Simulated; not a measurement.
# Ho2S4Li2, PBE: a self-consistent calculation at fixed positions

Program: an electronic-structure code (development build), plane waves with its own PAW datasets. The cell is a known structure type with other elements put in, at an estimated volume. It was generated, and needn't be a real material.

## Input

Lengths are in Å, energies in eV and positions fractional. Keys for the starting density, mixing and convergence are left out.

```yaml
crystal:
  lattice:
    - [1.90955367, 1.10248441, 6.38613967]
    - [-1.90955367, 3.3074432, 0.0]
    - [1.90955367, 5.51240199, -6.38613967]
  atoms:
    - { symbol: Ho, position: [0.0, 0.0, 0.0], spin: 4.0 }
    - { symbol: Ho, position: [0.5, 0.0, 0.5], spin: -4.0 }
    - { symbol: S, position: [0.01498, 0.25749, 0.24251] }
    - { symbol: S, position: [0.51498, 0.25749, 0.74251] }
    - { symbol: S, position: [0.48502, 0.74251, 0.25749] }
    - { symbol: S, position: [0.98502, 0.74251, 0.75749] }
    - { symbol: Li, position: [0.0, 0.5, 0.5] }
    - { symbol: Li, position: [0.5, 0.5, 0.0] }
kpoints:
  mp_grid: { grid: [4, 6, 3], shift: [0.0, 0.0, 0.0] }
magnetization:
  spin_polarized: true
scf:
  occupations: { method: gaussian, width: 0.2045 }
hamiltonian:
  pseudopotentials: { kind: paw }
  xc: pbe
basis:
  ecutwfc: 420
```

## Result

- Free energy: -26670.0585 eV per cell, -3333.7573 eV per atom (its zero depends on the PAW datasets)
- Energy extrapolated to zero smearing: -26670.0580 eV per cell
- Valence electrons: 72
- k-points at the start of the run: 38 (the crystal's symmetry wasn't imposed)
- Spin: collinear
- Total spin moment of the cell: about 0.0 μB

Electrons near each atom are the smooth valence density's integral over a sphere (radii in Å: Ho 1.40, S 1.32, Li 1.40). The spheres may overlap, only waves up to 11 Å⁻¹ are summed, and the values aren't ionic charges. The spin moments are the program's own, from other spheres that don't overlap.

| Atom | Electrons | Spin moment, μB |
|---|---|---|
| Ho 1 | 18.98 | 3.80 |
| Ho 2 | 18.98 | -3.80 |
| S 3 | 5.46 | 0.01 |
| S 4 | 5.46 | -0.01 |
| S 5 | 5.46 | -0.01 |
| S 6 | 5.46 | 0.01 |
| Li 7 | 2.43 | 0.00 |
| Li 8 | 2.43 | 0.00 |

Long-wave Fourier components of the smooth valence density, as its integral over the cell times exp(-iG·r), in electrons:

| h k l | d, Å | Re | Im |
|---|---|---|---|
| 1 0 -1 | 6.386 | 34.9 | 0.00 |
| 1 0 1 | 3.259 | 24.0 | 0.00 |
| 0 1 0 | 3.259 | 24.0 | 0.00 |
| 0 1 2 | 3.259 | 24.0 | 0.00 |
| 2 0 -2 | 3.193 | 20.4 | 0.00 |
| 1 1 1 | 3.126 | 19.9 | 0.00 |
| 0 0 2 | 3.126 | 19.9 | 0.00 |
| 1 -1 -1 | 3.126 | 19.9 | 0.00 |
| 2 0 0 | 2.722 | 37.3 | 0.00 |
| 1 1 -1 | 2.722 | 37.3 | 0.00 |
| 1 -1 -3 | 2.722 | 37.3 | 0.00 |
| 2 1 0 | 2.504 | 18.3 | 0.00 |
| 1 0 -3 | 2.504 | 18.3 | 0.00 |
| 2 -1 -2 | 2.504 | 18.3 | 0.00 |

This state isn't known to be the ground state. An open f shell has many self-consistent states, and a run often ends in a higher one.
